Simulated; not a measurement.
# Br4Se4, a composed functional: a self-consistent calculation at fixed positions

Program: an electronic-structure code (development build), plane waves with its own PAW datasets. The cell is a slab in vacuum. It was generated, and needn't be a real material.

## Input

Lengths are in Å, energies in eV and positions fractional. Keys for the starting density, mixing and convergence are left out.

```yaml
crystal:
  lattice:
    - [4.246766, 0.0, 0.0]
    - [-0.973806, -4.154572, 0.0]
    - [0.0, 0.0, 28.64224093]
  atoms:
    - { symbol: Br, position: [0.085667, 0.92454, 0.53845404] }
    - { symbol: Br, position: [0.958488, 0.027784, 0.70323551] }
    - { symbol: Br, position: [0.578634, 0.425431, 0.45921016] }
    - { symbol: Br, position: [0.44255, 0.560487, 0.29676449] }
    - { symbol: Se, position: [0.462121, 0.159908, 0.5974183] }
    - { symbol: Se, position: [0.202517, 0.414458, 0.6468083] }
    - { symbol: Se, position: [0.955806, 0.67338, 0.40240281] }
    - { symbol: Se, position: [0.699995, 0.93889, 0.34952915] }
kpoints:
  mp_grid: { grid: [4, 4, 1], shift: [0.0, 0.5, 0.0] }
magnetization:
  spin_polarized: false
scf:
  occupations: { method: fermi_dirac }
  lower_state_search: "off"
hamiltonian:
  pseudopotentials: { kind: paw }
  xc: { exchange: r2scan, correlation: pbe }
efield:
  axis: 3
  dipole_correction: true
  amplitude: -0.279
basis:
  ecutwfc: 500
```

## Result

- Free energy: -33080.6088 eV per cell, -4135.0761 eV per atom (its zero depends on the PAW datasets)
- Energy extrapolated to zero smearing: -33080.6086 eV per cell
- Valence electrons: 92
- k-points at the start of the run: 8
- Spin: not polarised

Electrons near each atom are the smooth valence density's integral over a sphere (radii in Å: Br 1.40, Se 1.40). The spheres may overlap, only waves up to 11 Å⁻¹ are summed, and the values aren't ionic charges.

| Atom | Electrons |
|---|---|
| Br 1 | 6.04 |
| Br 2 | 6.08 |
| Br 3 | 6.06 |
| Br 4 | 6.11 |
| Se 5 | 15.01 |
| Se 6 | 15.02 |
| Se 7 | 14.96 |
| Se 8 | 15.00 |

Long-wave Fourier components of the smooth valence density, as its integral over the cell times exp(-iG·r), in electrons:

| h k l | d, Å | Re | Im |
|---|---|---|---|
| 0 0 1 | 28.642 | -62.4 | -0.29 |
| 0 0 2 | 14.321 | 2.07 | -0.02 |
| 0 0 3 | 9.547 | 37.2 | 0.73 |
| 0 0 4 | 7.161 | -35.9 | -0.95 |
| 0 0 5 | 5.728 | 14.9 | 0.06 |
| 0 0 6 | 4.774 | 0.37 | 1.35 |
| 0 1 0 | 4.155 | 2.06 | -0.33 |
| 1 0 0 | 4.135 | -0.27 | -0.15 |
| 0 1 1 | 4.112 | 21.8 | -0.67 |
| 0 1 -1 | 4.112 | -24.1 | 1.54 |
| 1 0 1 | 4.092 | 21.8 | 1.79 |
| 1 0 -1 | 4.092 | -21.4 | -1.50 |
| 0 0 7 | 4.092 | -4.88 | -1.86 |
| 0 1 2 | 3.990 | -30.9 | 1.42 |

This state isn't known to be the ground state.
